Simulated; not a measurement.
# O6F2Be4B2Nb, RPBE: a self-consistent calculation at fixed positions

Program: an electronic-structure code (development build), plane waves with its own PAW datasets. The cell is a crystal's, with a point defect. It was generated, and needn't be a real material.

## Input

Lengths are in Å, energies in eV and positions fractional. Keys for the starting density, mixing and convergence are left out.

```yaml
crystal:
  lattice:
    - [4.136901, 2.369144, -0.029914]
    - [4.147547, -2.38758, -0.018427]
    - [2.805817, 0.015389, -8.984913]
  atoms:
    - { symbol: O, position: [0.063028, 0.937104, 0.251961] }
    - { symbol: O, position: [0.942491, 0.04624, 0.749481] }
    - { symbol: F, position: [0.509189, 0.98373, 0.999836] }
    - { symbol: F, position: [0.000289, 0.488422, 0.500116] }
    - { symbol: Be, position: [0.449126, 0.932202, 0.178889] }
    - { symbol: Be, position: [0.060281, 0.56506, 0.315185] }
    - { symbol: Be, position: [0.556913, 0.06735, 0.814247] }
    - { symbol: Be, position: [0.942133, 0.430506, 0.688286] }
    - { symbol: B, position: [0.758103, 0.267533, 0.245741] }
    - { symbol: B, position: [0.244485, 0.756478, 0.74991] }
    - { symbol: O, position: [0.550992, 0.757326, 0.749511] }
    - { symbol: O, position: [0.253104, 0.435674, 0.748814] }
    - { symbol: O, position: [0.449096, 0.249393, 0.242019] }
    - { symbol: O, position: [0.746503, 0.560911, 0.255933] }
    - { symbol: Nb, position: [0.594254, 0.034765, 0.503825] }
kpoints:
  mp_grid: { grid: [5, 5, 2], shift: [0.0, 0.5, 0.0] }
magnetization:
  spin_polarized: false
scf:
  occupations: { method: fermi_dirac, width: 0.0209 }
  lower_state_search: "off"
hamiltonian:
  pseudopotentials: { kind: paw }
  xc: rpbe
basis:
  ecutwfc: 420
```

## Result

- Free energy: -10291.9749 eV per cell, -686.1317 eV per atom (its zero depends on the PAW datasets)
- Energy extrapolated to zero smearing: -10291.9699 eV per cell
- Valence electrons: 77
- k-points at the start of the run: 26
- Spin: not polarised

Electrons near each atom are the smooth valence density's integral over a sphere (radii in Å: O 0.95, F 0.96, Be 1.31, B 1.15, Nb 1.40). The spheres may overlap, only waves up to 11 Å⁻¹ are summed, and the values aren't ionic charges.

| Atom | Electrons |
|---|---|
| O 1 | 5.81 |
| O 2 | 5.89 |
| F 3 | 6.78 |
| F 4 | 6.78 |
| Be 5 | 3.39 |
| Be 6 | 3.29 |
| Be 7 | 3.39 |
| Be 8 | 3.11 |
| B 9 | 4.29 |
| B 10 | 4.35 |
| O 11 | 5.87 |
| O 12 | 5.83 |
| O 13 | 5.79 |
| O 14 | 5.90 |
| Nb 15 | 11.26 |

Long-wave Fourier components of the smooth valence density, as its integral over the cell times exp(-iG·r), in electrons:

| h k l | d, Å | Re | Im |
|---|---|---|---|
| 0 0 1 | 8.968 | -11.9 | 0.29 |
| 0 0 2 | 4.484 | -16.2 | -0.70 |
| 1 1 1 | 4.101 | 5.15 | -6.34 |
| 0 1 0 | 4.084 | 9.22 | -1.30 |
| 1 0 0 | 4.064 | -7.77 | 5.21 |
| 0 1 1 | 3.952 | -0.09 | 3.43 |
| 1 0 1 | 3.947 | -0.87 | -4.79 |
| 1 1 0 | 3.947 | -14.0 | 5.65 |
| 1 1 2 | 3.544 | -21.8 | 5.21 |
| 0 1 -1 | 3.520 | 9.35 | 1.49 |
| 1 0 -1 | 3.497 | -11.3 | -4.16 |
| 1 0 2 | 3.285 | -6.53 | 5.48 |
| 0 1 2 | 3.280 | 6.54 | -2.29 |
| 1 1 -1 | 3.265 | 5.42 | -4.32 |

This state isn't known to be the ground state.
